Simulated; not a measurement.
# HoPt3, r2SCAN +U with spin-orbit coupling: a self-consistent calculation at fixed positions

Program: an electronic-structure code (development build), plane waves with its own PAW datasets. The cell is a known structure type with other elements put in, at an estimated volume. It was generated, and needn't be a real material.

## Input

Lengths are in Å, energies in eV and positions fractional. Keys for the starting density, mixing and convergence are left out.

```yaml
crystal:
  lattice:
    - [4.166016, 0.0, 0.0]
    - [0.0, 4.166016, 0.0]
    - [0.0, 0.0, 4.166016]
  atoms:
    - { symbol: Ho, position: [0.0, 0.0, 0.0] }
    - { symbol: Pt, position: [0.0, 0.5, 0.5] }
    - { symbol: Pt, position: [0.5, 0.0, 0.5] }
    - { symbol: Pt, position: [0.5, 0.5, 0.0] }
kpoints:
  mp_grid: { grid: [4, 4, 4], shift: [0.0, 0.0, 0.0] }
magnetization:
  noncollinear: true
  spin_orbit: true
scf:
  occupations: { method: gaussian, width: 0.0145 }
hamiltonian:
  pseudopotentials: { kind: paw_fr }
  xc: r2scan
  hubbard:
    projectors: all-electron-ortho-atomic
    sites: [{ species: Pt, l: d, u_eff: 7.59 }]
    double_counting: amf
basis:
  ecutwfc: 500
```

## Result

- Free energy: -48846.5622 eV per cell, -12211.6406 eV per atom (its zero depends on the PAW datasets)
- Energy extrapolated to zero smearing: -48846.5619 eV per cell
- Valence electrons: 75
- k-points at the start of the run: 10
- Spin: spinor wavefunctions, with every site's spin moment under 0.01 μB

Electrons near each atom are the smooth valence density's integral over a sphere (radii in Å: Ho 1.40, Pt 1.40). The spheres may overlap, only waves up to 11 Å⁻¹ are summed, and the values aren't ionic charges.

| Atom | Electrons |
|---|---|
| Ho 1 | 19.05 |
| Pt 2 | 16.90 |
| Pt 3 | 16.90 |
| Pt 4 | 16.90 |

Eigenvalues of the Hubbard occupation matrices (spin and orbital together):

- Pt 2 5d: 0.69 0.69 0.88 0.88 0.92 0.92 0.96 0.96 0.97 0.97
- Pt 3 5d: 0.69 0.69 0.88 0.88 0.92 0.92 0.96 0.96 0.97 0.97
- Pt 4 5d: 0.69 0.69 0.88 0.88 0.92 0.92 0.96 0.96 0.97 0.97

Long-wave Fourier components of the smooth valence density, as its integral over the cell times exp(-iG·r), in electrons:

| h k l | d, Å | Re | Im |
|---|---|---|---|
| 0 0 1 | 4.166 | 2.56 | 0.00 |
| 0 1 0 | 4.166 | 2.56 | 0.00 |
| 1 0 0 | 4.166 | 2.56 | 0.00 |
| 0 1 1 | 2.946 | 2.67 | 0.00 |
| 0 1 -1 | 2.946 | 2.67 | 0.00 |
| 1 0 1 | 2.946 | 2.67 | 0.00 |
| 1 0 -1 | 2.946 | 2.67 | 0.00 |
| 1 1 0 | 2.946 | 2.67 | 0.00 |
| 1 -1 0 | 2.946 | 2.67 | 0.00 |
| 1 1 1 | 2.405 | 36.6 | 0.00 |
| 1 1 -1 | 2.405 | 36.6 | 0.00 |
| 1 -1 1 | 2.405 | 36.6 | 0.00 |
| 1 -1 -1 | 2.405 | 36.6 | 0.00 |
| 0 0 2 | 2.083 | 30.2 | 0.00 |

A later search on this cell and these settings reached a state 1305 meV per atom lower, so the state above isn't the ground state. An open f shell has many self-consistent states, and a run often ends in a higher one.
